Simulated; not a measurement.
# YbFe2S4Si4Ce2Mn2, r2SCAN: a self-consistent calculation at fixed positions

Program: an electronic-structure code (development build), plane waves with its own PAW datasets. The cell is a stack of two films. It was generated, and needn't be a real material.

## Input

Lengths are in Å, energies in eV and positions fractional. Keys for the starting density, mixing and convergence are left out.

```yaml
crystal:
  lattice:
    - [4.048761, -0.00885, -0.01625]
    - [2.004179, 9.492326, -0.048612]
    - [-0.032351, -0.035314, 8.346388]
  atoms:
    - { symbol: Yb, position: [0.48945, 0.450148, 0.25118] }
    - { symbol: Fe, position: [0.209401, 0.078888, 0.332246] }
    - { symbol: Fe, position: [0.806668, 0.806642, 0.130444] }
    - { symbol: S, position: [0.091584, 0.320467, 0.334353] }
    - { symbol: S, position: [0.97812, 0.564539, 0.083565] }
    - { symbol: S, position: [0.333696, 0.837431, 0.286546] }
    - { symbol: S, position: [0.673674, 0.052897, 0.195897] }
    - { symbol: Si, position: [0.111171, 0.295331, 0.845276] }
    - { symbol: Si, position: [0.181871, 0.144686, 0.612429] }
    - { symbol: Ce, position: [0.742841, 0.018919, 0.878533] }
    - { symbol: Ce, position: [0.512094, 0.434492, 0.658218] }
    - { symbol: Si, position: [0.992302, 0.549948, 0.845147] }
    - { symbol: Si, position: [0.350273, 0.863264, 0.641106] }
    - { symbol: Mn, position: [0.3764, 0.70809, 0.852359] }
    - { symbol: Mn, position: [0.866365, 0.710233, 0.633634] }
kpoints:
  mp_grid: { grid: [5, 2, 2], shift: [0.5, 0.0, 0.0] }
magnetization:
  spin_polarized: false
scf:
  occupations: { method: fermi_dirac }
  lower_state_search: standard
hamiltonian:
  pseudopotentials: { kind: paw }
  xc: r2scan
basis:
  ecutwfc: 500
```

## Result

- Free energy: -49942.7037 eV per cell, -3329.5136 eV per atom (its zero depends on the PAW datasets)
- Energy extrapolated to zero smearing: -49942.3109 eV per cell
- Valence electrons: 150
- k-points at the start of the run: 12
- Spin: not polarised

Electrons near each atom are the smooth valence density's integral over a sphere (radii in Å: Yb 1.40, Fe 1.40, S 1.32, Si 1.40, Ce 1.40, Mn 1.40). The spheres may overlap, only waves up to 11 Å⁻¹ are summed, and the values aren't ionic charges.

| Atom | Electrons |
|---|---|
| Yb 1 | 22.25 |
| Fe 2 | 15.87 |
| Fe 3 | 15.62 |
| S 4 | 5.57 |
| S 5 | 5.71 |
| S 6 | 5.29 |
| S 7 | 5.49 |
| Si 8 | 3.37 |
| Si 9 | 3.21 |
| Ce 10 | 9.27 |
| Ce 11 | 9.42 |
| Si 12 | 4.16 |
| Si 13 | 3.36 |
| Mn 14 | 14.46 |
| Mn 15 | 14.43 |

Long-wave Fourier components of the smooth valence density, as its integral over the cell times exp(-iG·r), in electrons:

| h k l | d, Å | Re | Im |
|---|---|---|---|
| 0 1 0 | 9.496 | -8.47 | 20.0 |
| 0 0 1 | 8.346 | 5.17 | -16.2 |
| 0 1 -1 | 6.296 | 20.2 | 18.8 |
| 0 1 1 | 6.243 | -16.1 | 11.0 |
| 0 2 0 | 4.748 | 4.56 | 2.08 |
| 0 0 2 | 4.173 | -42.9 | -2.30 |
| 0 2 -1 | 4.142 | -18.2 | 25.5 |
| 0 2 1 | 4.112 | 14.2 | -21.0 |
| 1 0 0 | 3.963 | -12.0 | 0.13 |
| 1 1 0 | 3.956 | 1.21 | 6.48 |
| 0 1 -2 | 3.832 | -8.09 | -7.51 |
| 0 1 2 | 3.808 | 30.6 | 17.2 |
| 1 0 -1 | 3.588 | 3.69 | 4.84 |
| 1 1 -1 | 3.588 | 2.91 | 14.4 |

This state isn't known to be the ground state.
